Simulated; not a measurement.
# Pb2Cl2O2H2YGe4I2, PBE: a self-consistent calculation at fixed positions

Program: an electronic-structure code (development build), plane waves with its own PAW datasets. The cell is a stack of two films. It was generated, and needn't be a real material.

## Input

Lengths are in Å, energies in eV and positions fractional. Keys for the starting density, mixing and convergence are left out.

```yaml
crystal:
  lattice:
    - [6.141441, -0.009561, 0.005708]
    - [-2.970513, 6.113232, -0.003456]
    - [0.009144, -0.001136, 9.790252]
  atoms:
    - { symbol: Pb, position: [0.515311, 0.048809, 0.345729] }
    - { symbol: Pb, position: [0.373113, 0.487391, 0.20679] }
    - { symbol: Cl, position: [0.23034, 0.015155, 0.051045] }
    - { symbol: Cl, position: [0.851901, 0.414411, 0.100697] }
    - { symbol: O, position: [0.20929, 0.695611, 0.362035] }
    - { symbol: O, position: [0.677318, 0.84241, 0.197786] }
    - { symbol: H, position: [0.049696, 0.685217, 0.322677] }
    - { symbol: H, position: [0.842836, 0.851074, 0.235562] }
    - { symbol: "Y", position: [0.237301, 0.190797, 0.842207] }
    - { symbol: Ge, position: [0.736005, 0.685107, 0.639587] }
    - { symbol: Ge, position: [0.535502, 0.884227, 0.846287] }
    - { symbol: Ge, position: [0.233059, 0.191441, 0.526058] }
    - { symbol: Ge, position: [0.928419, 0.49273, 0.839651] }
    - { symbol: I, position: [0.230137, 0.695434, 0.581648] }
    - { symbol: I, position: [0.729087, 0.186545, 0.579935] }
kpoints:
  mp_grid: { grid: [3, 3, 2], shift: [0.0, 0.0, 0.0] }
magnetization:
  spin_polarized: false
scf:
  occupations: { method: fermi_dirac }
  lower_state_search: "off"
hamiltonian:
  pseudopotentials: { kind: paw }
  xc: pbe
basis:
  ecutwfc: 420
```

## Result

- Free energy: -63189.7568 eV per cell, -4212.6505 eV per atom (its zero depends on the PAW datasets)
- Energy extrapolated to zero smearing: -63189.6650 eV per cell
- Valence electrons: 157
- k-points at the start of the run: 10
- Spin: not polarised

Electrons near each atom are the smooth valence density's integral over a sphere (radii in Å: Pb 1.40, Cl 1.28, O 0.95, H 0.66, Y 1.40, Ge 1.40, I 1.40). The spheres may overlap, only waves up to 11 Å⁻¹ are summed, and the values aren't ionic charges.

| Atom | Electrons |
|---|---|
| Pb 1 | 12.06 |
| Pb 2 | 11.81 |
| Cl 3 | 6.29 |
| Cl 4 | 6.16 |
| O 5 | 5.80 |
| O 6 | 5.68 |
| H 7 | 0.91 |
| H 8 | 0.85 |
| Y 9 | 8.79 |
| Ge 10 | 12.49 |
| Ge 11 | 12.46 |
| Ge 12 | 12.58 |
| Ge 13 | 12.52 |
| I 14 | 15.10 |
| I 15 | 15.19 |

Long-wave Fourier components of the smooth valence density, as its integral over the cell times exp(-iG·r), in electrons:

| h k l | d, Å | Re | Im |
|---|---|---|---|
| 0 0 1 | 9.790 | -24.0 | 17.8 |
| 0 1 0 | 6.109 | 2.11 | 3.05 |
| 1 0 0 | 5.520 | -14.9 | -8.14 |
| 1 -1 0 | 5.454 | -23.5 | 4.55 |
| 0 1 -1 | 5.183 | -3.87 | 2.54 |
| 0 1 1 | 5.182 | -9.38 | -0.88 |
| 0 0 2 | 4.895 | -2.29 | -11.4 |
| 1 0 1 | 4.811 | -7.12 | 18.3 |
| 1 0 -1 | 4.805 | 15.8 | -8.17 |
| 1 -1 1 | 4.768 | 12.8 | -6.84 |
| 1 -1 -1 | 4.761 | 4.05 | 5.71 |
| 0 1 -2 | 3.820 | 7.33 | -28.5 |
| 0 1 2 | 3.820 | 14.2 | -3.05 |
| 1 0 2 | 3.665 | 21.9 | -17.5 |

This state isn't known to be the ground state.
